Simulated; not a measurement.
# Cs, r2SCAN: a self-consistent calculation at fixed positions

Program: an electronic-structure code (development build), plane waves with its own PAW datasets. The system is an isolated atom, molecule or cluster in a periodic box.

## Input

Lengths are in Å, energies in eV and positions fractional. Keys for the starting density, mixing and convergence are left out.

```yaml
crystal:
  lattice:
    - [10.498568, 0.0, 0.0]
    - [0.0, 11.124918, 0.0]
    - [0.0, 0.0, 11.139237]
  atoms:
    - { symbol: Cs, position: [0.5, 0.5, 0.5], spin: 1.0 }
kpoints:
  mp_grid: { grid: [1, 1, 1], shift: [0.0, 0.0, 0.0] }
magnetization:
  spin_polarized: true
scf:
  occupations: { method: gaussian, width: 0.0201 }
hamiltonian:
  pseudopotentials: { kind: paw }
  xc: r2scan
basis:
  ecutwfc: 500
```

## Result

- Free energy: -5685.3350 eV per cell, -5685.3350 eV per atom (its zero depends on the PAW datasets)
- Energy extrapolated to zero smearing: -5685.3350 eV per cell
- Valence electrons: 9
- k-points at the start of the run: 1
- Spin: collinear
- Total spin moment of the cell: about 1.0 μB

Electrons near each atom are the smooth valence density's integral over a sphere (radii in Å: Cs 1.40). The spheres may overlap, only waves up to 11 Å⁻¹ are summed, and the values aren't ionic charges. The spin moments are the program's own, from other spheres that don't overlap.

| Atom | Electrons | Spin moment, μB |
|---|---|---|
| Cs 1 | 6.65 | 0.87 |

Long-wave Fourier components of the smooth valence density, as its integral over the cell times exp(-iG·r), in electrons:

| h k l | d, Å | Re | Im |
|---|---|---|---|
| 0 0 1 | 11.139 | -8.00 | 0.00 |
| 0 1 0 | 11.125 | -7.99 | 0.00 |
| 1 0 0 | 10.499 | -7.87 | 0.00 |
| 0 1 1 | 7.872 | 7.24 | 0.00 |
| 0 1 -1 | 7.872 | 7.24 | 0.00 |
| 1 0 1 | 7.640 | 7.15 | 0.00 |
| 1 0 -1 | 7.640 | 7.15 | 0.00 |
| 1 1 0 | 7.635 | 7.15 | 0.00 |
| 1 -1 0 | 7.635 | 7.15 | 0.00 |
| 1 1 1 | 6.298 | -6.56 | 0.00 |
| 1 1 -1 | 6.298 | -6.56 | 0.00 |
| 1 -1 1 | 6.298 | -6.56 | 0.00 |
| 1 -1 -1 | 6.298 | -6.56 | 0.00 |
| 0 0 2 | 5.570 | 6.14 | 0.00 |

This state isn't known to be the ground state.
